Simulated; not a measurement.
# CdMoF6, r2SCAN: a self-consistent calculation at fixed positions

Program: an electronic-structure code (development build), plane waves with its own PAW datasets. The cell is a known structure type with other elements put in, at an estimated volume. It was generated, and needn't be a real material.

## Input

Lengths are in Å, energies in eV and positions fractional. Keys for the starting density, mixing and convergence are left out.

```yaml
crystal:
  lattice:
    - [2.624013, 4.544924, 0.0]
    - [-2.624013, 4.544924, 0.0]
    - [0.0, -3.029949, 4.790274]
  atoms:
    - { symbol: Cd, position: [0.5, 0.5, 0.5] }
    - { symbol: Mo, position: [0.0, 0.0, 0.0] }
    - { symbol: F, position: [0.22, 0.63, 0.775] }
    - { symbol: F, position: [0.925, 0.22, 0.775] }
    - { symbol: F, position: [0.63, 0.925, 0.775] }
    - { symbol: F, position: [0.78, 0.37, 0.225] }
    - { symbol: F, position: [0.075, 0.78, 0.225] }
    - { symbol: F, position: [0.37, 0.075, 0.225] }
kpoints:
  mp_grid: { grid: [4, 4, 4], shift: [0.0, 0.0, 0.0] }
magnetization:
  spin_polarized: false
scf:
  occupations: { method: fermi_dirac }
  lower_state_search: "off"
hamiltonian:
  pseudopotentials: { kind: paw }
  xc: r2scan
basis:
  ecutwfc: 500
```

## Result

- Free energy: -18096.4260 eV per cell, -2262.0533 eV per atom (its zero depends on the PAW datasets)
- Energy extrapolated to zero smearing: -18096.2611 eV per cell
- Valence electrons: 76
- k-points at the start of the run: 14
- Spin: not polarised

Electrons near each atom are the smooth valence density's integral over a sphere (radii in Å: Cd 1.40, Mo 1.40, F 0.96). The spheres may overlap, only waves up to 11 Å⁻¹ are summed, and the values aren't ionic charges.

| Atom | Electrons |
|---|---|
| Cd 1 | 18.48 |
| Mo 2 | 13.83 |
| F 3 | 6.78 |
| F 4 | 6.78 |
| F 5 | 6.78 |
| F 6 | 6.78 |
| F 7 | 6.78 |
| F 8 | 6.78 |

Long-wave Fourier components of the smooth valence density, as its integral over the cell times exp(-iG·r), in electrons:

| h k l | d, Å | Re | Im |
|---|---|---|---|
| 0 0 1 | 4.790 | -0.09 | 0.00 |
| 1 0 0 | 4.333 | -1.18 | 0.00 |
| 1 1 -1 | 4.333 | -1.18 | 0.00 |
| 0 1 0 | 4.333 | -1.18 | 0.00 |
| 1 0 -1 | 3.841 | 27.6 | 0.00 |
| 1 1 0 | 3.841 | 27.6 | 0.00 |
| 0 1 -1 | 3.841 | 27.6 | 0.00 |
| 0 1 1 | 2.818 | 18.5 | 0.00 |
| 1 0 1 | 2.818 | 18.5 | 0.00 |
| 1 1 -2 | 2.818 | 18.5 | 0.00 |
| 1 -1 0 | 2.624 | 4.62 | 0.00 |
| 2 1 -1 | 2.624 | 4.62 | 0.00 |
| 1 2 -1 | 2.624 | 4.62 | 0.00 |
| 0 1 -2 | 2.429 | -8.53 | 0.00 |

This state isn't known to be the ground state.
